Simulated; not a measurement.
# SmSn3, a composed functional: a self-consistent calculation at fixed positions

Program: an electronic-structure code (development build), plane waves with its own PAW datasets. The cell is a known structure type with other elements put in, at an estimated volume. It was generated, and needn't be a real material.

## Input

Lengths are in Å, energies in eV and positions fractional. Keys for the starting density, mixing and convergence are left out.

```yaml
crystal:
  lattice:
    - [4.766534, 0.0, 0.0]
    - [0.0, 4.766534, 0.0]
    - [0.0, 0.0, 4.766534]
  atoms:
    - { symbol: Sm, position: [0.0, 0.0, 0.0], spin: 5.0 }
    - { symbol: Sn, position: [0.0, 0.5, 0.5], spin: 0.0 }
    - { symbol: Sn, position: [0.5, 0.0, 0.5], spin: 0.0 }
    - { symbol: Sn, position: [0.5, 0.5, 0.0], spin: 0.0 }
kpoints:
  mp_grid: { grid: [2, 2, 2], shift: [0, 0, 0] }
magnetization:
  spin_polarized: true
scf:
  occupations: { method: fermi_dirac }
hamiltonian:
  pseudopotentials: { kind: paw }
  xc:
    exchange: pbe
    correlation: pbe
    exx: { coeff: 0.337, omega: 0.328 }
basis:
  ecutwfc: 420
```

## Result

The hybrid ran on the mesh above. Its free energy and density were then corrected to a 4×4×4 mesh, by adding the change that a PBE run showed between the two meshes.

- Free energy: -26338.4474 eV per cell, -6584.6119 eV per atom (its zero depends on the PAW datasets)
- Valence electrons: 58
- Spin: collinear
- Total spin moment of the cell: about 5.0 μB

Electrons near each atom are the smooth valence density's integral over a sphere (radii in Å: Sm 1.40, Sn 1.40). The spheres may overlap, only waves up to 11 Å⁻¹ are summed, and the values aren't ionic charges. The spin moments are the program's own, from other spheres that don't overlap.

| Atom | Electrons | Spin moment, μB |
|---|---|---|
| Sm 1 | 13.84 | 5.83 |
| Sn 2 | 12.16 | -0.18 |
| Sn 3 | 12.16 | -0.18 |
| Sn 4 | 12.16 | -0.18 |

Long-wave Fourier components of the smooth valence density, as its integral over the cell times exp(-iG·r), in electrons:

| h k l | d, Å | Re | Im |
|---|---|---|---|
| 0 0 1 | 4.766 | 1.20 | 0.00 |
| 0 1 0 | 4.766 | 1.20 | 0.00 |
| 1 0 0 | 4.766 | 1.20 | 0.00 |
| 0 1 1 | 3.370 | 0.76 | 0.00 |
| 0 1 -1 | 3.370 | 0.77 | 0.00 |
| 1 0 1 | 3.370 | 0.76 | 0.00 |
| 1 0 -1 | 3.370 | 0.76 | 0.00 |
| 1 1 0 | 3.370 | 0.76 | 0.00 |
| 1 -1 0 | 3.370 | 0.76 | 0.00 |
| 1 1 1 | 2.752 | 30.6 | 0.00 |
| 1 1 -1 | 2.752 | 30.6 | 0.00 |
| 1 -1 1 | 2.752 | 30.6 | 0.00 |
| 1 -1 -1 | 2.752 | 30.6 | 0.00 |
| 0 0 2 | 2.383 | 26.2 | 0.00 |

A later search on this cell and these settings reached a lower state, so the state above isn't the ground state. An open f shell has many self-consistent states, and a run often ends in a higher one.
